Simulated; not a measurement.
# Rh3Np, PBE: a self-consistent calculation at fixed positions

Program: an electronic-structure code (development build), plane waves with its own PAW datasets. The cell matches entry 1523565 of the Crystallography Open Database, at 1.037 times its volume per atom.

## Input

Lengths are in Å, energies in eV and positions fractional. Keys for the starting density, mixing and convergence are left out.

```yaml
crystal:
  lattice:
    - [4.082717, 0.0, 0.0]
    - [0.0, 4.082717, 0.0]
    - [0.0, 0.0, 4.082717]
  atoms:
    - { symbol: Rh, position: [0.0, 0.5, 0.5] }
    - { symbol: Rh, position: [0.5, 0.0, 0.5] }
    - { symbol: Rh, position: [0.5, 0.5, 0.0] }
    - { symbol: Np, position: [0.0, 0.0, 0.0] }
kpoints:
  mp_grid: { grid: [5, 5, 5], shift: [0.5, 0.5, 0.5] }
magnetization:
  spin_polarized: false
scf:
  occupations: { method: fermi_dirac }
  lower_state_search: "off"
hamiltonian:
  pseudopotentials: { kind: paw }
  xc: pbe
basis:
  ecutwfc: 420
```

## Result

- Free energy: -33774.7723 eV per cell, -8443.6931 eV per atom (its zero depends on the PAW datasets)
- Energy extrapolated to zero smearing: -33774.6004 eV per cell
- Valence electrons: 66
- k-points at the start of the run: 10
- Spin: not polarised

Electrons near each atom are the smooth valence density's integral over a sphere (radii in Å: Rh 1.40, Np 1.40). The spheres may overlap, only waves up to 11 Å⁻¹ are summed, and the values aren't ionic charges.

| Atom | Electrons |
|---|---|
| Rh 1 | 16.28 |
| Rh 2 | 16.28 |
| Rh 3 | 16.28 |
| Np 4 | 12.22 |

Long-wave Fourier components of the smooth valence density, as the integral over the cell of the density times exp(-iG·r), in electrons:

| h k l | d, Å | Re | Im |
|---|---|---|---|
| 0 0 1 | 4.083 | -3.86 | 0.00 |
| 0 1 0 | 4.083 | -3.86 | 0.00 |
| 1 0 0 | 4.083 | -3.86 | 0.00 |
| 0 1 1 | 2.887 | -4.29 | 0.00 |
| 0 1 -1 | 2.887 | -4.29 | 0.00 |
| 1 0 1 | 2.887 | -4.29 | 0.00 |
| 1 0 -1 | 2.887 | -4.29 | 0.00 |
| 1 1 0 | 2.887 | -4.29 | 0.00 |
| 1 -1 0 | 2.887 | -4.29 | 0.00 |
| 1 1 1 | 2.357 | 29.1 | 0.00 |
| 1 1 -1 | 2.357 | 29.1 | 0.00 |
| 1 -1 1 | 2.357 | 29.1 | 0.00 |
| 1 -1 -1 | 2.357 | 29.1 | 0.00 |
| 0 0 2 | 2.041 | 23.5 | 0.00 |

This state isn't known to be the ground state.
